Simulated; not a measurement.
# Yb4In2Ge4, r2SCAN +U: a self-consistent calculation at fixed positions

Program: an electronic-structure code (development build), plane waves with its own PAW datasets. The cell is strained, with displaced atoms. It was generated, and needn't be a real material.

## Input

Lengths are in Å, energies in eV and positions fractional. Keys for the starting density, mixing and convergence are left out.

```yaml
crystal:
  lattice:
    - [7.220475, -0.007911, -0.007031]
    - [-0.007911, 7.212106, 0.004748]
    - [-0.004203, 0.002838, 4.303681]
  atoms:
    - { symbol: Yb, position: [0.175691, 0.668235, 0.496388] }
    - { symbol: Yb, position: [0.330852, 0.166985, 0.514728] }
    - { symbol: Yb, position: [0.831824, 0.326048, 0.4997] }
    - { symbol: Yb, position: [0.663688, 0.821697, 0.499704] }
    - { symbol: In, position: [0.001332, 0.00399, 0.98591] }
    - { symbol: In, position: [0.50599, 0.490562, 0.990596] }
    - { symbol: Ge, position: [0.37133, 0.869721, 0.999785] }
    - { symbol: Ge, position: [0.126492, 0.386246, 0.999072] }
    - { symbol: Ge, position: [0.620711, 0.115911, 0.008635] }
    - { symbol: Ge, position: [0.877036, 0.626858, 0.005679] }
kpoints:
  mp_grid: { grid: [3, 3, 4], shift: [0.5, 0.0, 0.5] }
magnetization:
  spin_polarized: false
scf:
  occupations: { method: fermi_dirac }
hamiltonian:
  pseudopotentials: { kind: paw }
  xc: r2scan
  hubbard:
    projectors: all-electron-ortho-atomic
    sites: [{ species: Yb, l: f, u_eff: 2.99 }]
basis:
  ecutwfc: 500
```

## Result

- Free energy: -83664.4447 eV per cell, -8366.4445 eV per atom (its zero depends on the PAW datasets)
- Energy extrapolated to zero smearing: -83664.3325 eV per cell
- Valence electrons: 178
- k-points at the start of the run: 18
- Spin: not polarised

Electrons near each atom are the smooth valence density's integral over a sphere (radii in Å: Yb 1.40, In 1.40, Ge 1.40). The spheres may overlap, only waves up to 11 Å⁻¹ are summed, and the values aren't ionic charges.

| Atom | Electrons |
|---|---|
| Yb 1 | 22.13 |
| Yb 2 | 22.13 |
| Yb 3 | 22.12 |
| Yb 4 | 22.13 |
| In 5 | 11.41 |
| In 6 | 11.43 |
| Ge 7 | 13.12 |
| Ge 8 | 13.12 |
| Ge 9 | 13.11 |
| Ge 10 | 13.11 |

Eigenvalues of the Hubbard occupation matrices (for one spin):

- Yb 1 4f: 0.97 0.98 0.98 0.99 0.99 0.99 0.99
- Yb 2 4f: 0.97 0.98 0.99 0.99 0.99 0.99 0.99
- Yb 3 4f: 0.97 0.98 0.99 0.99 0.99 0.99 0.99
- Yb 4 4f: 0.97 0.98 0.99 0.99 0.99 0.99 0.99

Long-wave Fourier components of the smooth valence density, as its integral over the cell times exp(-iG·r), in electrons:

| h k l | d, Å | Re | Im |
|---|---|---|---|
| 1 0 0 | 7.221 | -1.34 | -1.20 |
| 0 1 0 | 7.212 | -0.69 | 1.00 |
| 1 -1 0 | 5.108 | -23.3 | 0.94 |
| 1 1 0 | 5.097 | -21.9 | -1.17 |
| 0 0 1 | 4.304 | -12.9 | 1.78 |
| 1 0 -1 | 3.700 | -0.82 | 0.91 |
| 0 1 1 | 3.698 | 1.90 | 1.36 |
| 1 0 1 | 3.694 | 2.97 | -0.23 |
| 0 1 -1 | 3.694 | -1.73 | -0.87 |
| 2 0 0 | 3.610 | -20.6 | -0.48 |
| 0 2 0 | 3.606 | -21.0 | -1.64 |
| 1 -1 -1 | 3.295 | 10.5 | -4.41 |
| 1 1 -1 | 3.289 | 10.1 | 3.12 |
| 1 1 1 | 3.288 | 11.9 | 2.63 |

This state isn't known to be the ground state.
